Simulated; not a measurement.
# Ta5As4Na, a composed functional: a self-consistent calculation at fixed positions

Program: an electronic-structure code (development build), plane waves with its own PAW datasets. The cell is a crystal's, with a point defect. It was generated, and needn't be a real material.

## Input

Lengths are in Å, energies in eV and positions fractional. Keys for the starting density, mixing and convergence are left out.

```yaml
crystal:
  lattice:
    - [-0.037349, 0.108324, 3.748251]
    - [5.088373, -4.865847, 1.66605]
    - [5.189371, 4.929497, -1.772746]
  atoms:
    - { symbol: Ta, position: [0.992731, 0.000988, 0.998014] }
    - { symbol: As, position: [0.306628, 0.758662, 0.325902] }
    - { symbol: As, position: [0.039739, 0.657083, 0.771932] }
    - { symbol: As, position: [0.697334, 0.238652, 0.659419] }
    - { symbol: As, position: [0.934252, 0.350966, 0.228638] }
    - { symbol: Ta, position: [0.374021, 0.945704, 0.676521] }
    - { symbol: Ta, position: [0.290165, 0.31841, 0.927708] }
    - { symbol: Ta, position: [0.639876, 0.066182, 0.337301] }
    - { symbol: Ta, position: [0.691463, 0.683201, 0.070263] }
    - { symbol: Na, position: [0.266361, 0.531064, 0.513189] }
kpoints:
  mp_grid: { grid: [5, 3, 3], shift: [0.0, 0.0, 0.0] }
magnetization:
  spin_polarized: false
scf:
  occupations: { method: fermi_dirac }
  lower_state_search: "off"
hamiltonian:
  pseudopotentials: { kind: paw }
  xc: { exchange: pbe, correlation: lyp }
basis:
  ecutwfc: 420
```

## Result

- Free energy: -70512.3692 eV per cell, -7051.2369 eV per atom (its zero depends on the PAW datasets)
- Energy extrapolated to zero smearing: -70512.3061 eV per cell
- Valence electrons: 134
- k-points at the start of the run: 23
- Spin: not polarised

Electrons near each atom are the smooth valence density's integral over a sphere (radii in Å: Ta 1.40, As 1.40, Na 1.40). The spheres may overlap, only waves up to 11 Å⁻¹ are summed, and the values aren't ionic charges.

| Atom | Electrons |
|---|---|
| Ta 1 | 11.18 |
| As 2 | 14.37 |
| As 3 | 14.31 |
| As 4 | 14.35 |
| As 5 | 14.26 |
| Ta 6 | 11.06 |
| Ta 7 | 11.10 |
| Ta 8 | 11.03 |
| Ta 9 | 11.16 |
| Na 10 | 8.94 |

Long-wave Fourier components of the smooth valence density, as its integral over the cell times exp(-iG·r), in electrons:

| h k l | d, Å | Re | Im |
|---|---|---|---|
| 0 0 1 | 7.174 | 2.50 | 0.81 |
| 0 1 0 | 7.078 | 0.81 | 1.23 |
| 0 1 1 | 5.138 | 1.21 | 0.96 |
| 0 1 -1 | 4.945 | -3.99 | -0.50 |
| 0 0 2 | 3.587 | -16.3 | -1.07 |
| 1 0 0 | 3.572 | 5.28 | -4.74 |
| 1 0 -1 | 3.540 | 9.68 | 5.18 |
| 0 2 0 | 3.539 | -14.3 | -3.55 |
| 1 1 0 | 3.493 | 7.16 | 6.47 |
| 1 1 -1 | 3.432 | 7.91 | -5.24 |
| 0 1 2 | 3.250 | -7.03 | 0.82 |
| 0 2 1 | 3.223 | 6.04 | 4.64 |
| 0 1 -2 | 3.151 | 9.16 | -2.16 |
| 0 2 -1 | 3.127 | -12.0 | 2.56 |

This state isn't known to be the ground state.
